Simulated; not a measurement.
# CrTe, PBE with spin-orbit coupling: a self-consistent calculation at fixed positions

Program: an electronic-structure code (development build), plane waves with its own PAW datasets. The cell is a known structure type with other elements put in, then strained and with its atoms displaced. It was generated, and needn't be a real material.

## Input

Lengths are in Å, energies in eV and positions fractional. Keys for the starting density, mixing and convergence are left out.

```yaml
crystal:
  lattice:
    - [0.009695, 2.780341, 2.777692]
    - [2.80727, -0.003355, 2.790742]
    - [2.80258, 2.788701, 0.001335]
  atoms:
    - { symbol: Cr, position: [0.003196, 0.992532, 0.005279] }
    - { symbol: Te, position: [0.268484, 0.230562, 0.231176] }
kpoints:
  mp_grid: { grid: [6, 6, 6], shift: [0.5, 0.0, 0.0] }
magnetization:
  noncollinear: true
  spin_orbit: true
scf:
  occupations: { method: fermi_dirac }
hamiltonian:
  pseudopotentials: { kind: paw_fr }
  xc: pbe
basis:
  ecutwfc: 420
```

## Result

- Free energy: -10358.5356 eV per cell, -5179.2678 eV per atom (its zero depends on the PAW datasets)
- Energy extrapolated to zero smearing: -10358.4541 eV per cell
- Valence electrons: 30
- k-points at the start of the run: 108
- Spin: spinor wavefunctions, with every site's spin moment under 0.01 μB

Electrons near each atom are the smooth valence density's integral over a sphere (radii in Å: Cr 1.40, Te 1.40). The spheres may overlap, only waves up to 11 Å⁻¹ are summed, and the values aren't ionic charges.

| Atom | Electrons |
|---|---|
| Cr 1 | 13.81 |
| Te 2 | 14.57 |

Long-wave Fourier components of the smooth valence density, as its integral over the cell times exp(-iG·r), in electrons:

| h k l | d, Å | Re | Im |
|---|---|---|---|
| 0 1 0 | 3.230 | 11.1 | -9.45 |
| 1 1 1 | 3.224 | 8.60 | 9.82 |
| 0 0 1 | 3.222 | 11.0 | -10.2 |
| 1 0 0 | 3.209 | 8.67 | -10.1 |
| 0 1 1 | 2.800 | 0.41 | -2.00 |
| 1 0 1 | 2.786 | 0.16 | -0.50 |
| 1 1 0 | 2.784 | 0.17 | 0.19 |
| 1 2 1 | 1.979 | 12.3 | 1.71 |
| 1 1 2 | 1.977 | 12.3 | 1.16 |
| 0 1 -1 | 1.973 | 12.5 | 0.55 |
| 1 -1 0 | 1.973 | 12.3 | -1.83 |
| 1 0 -1 | 1.969 | 12.3 | -1.28 |
| 2 1 1 | 1.965 | 12.3 | -0.12 |
| 1 2 2 | 1.689 | 7.04 | -4.27 |

A later search on this cell and these settings reached a state 231 meV per atom lower, so the state above isn't the ground state.
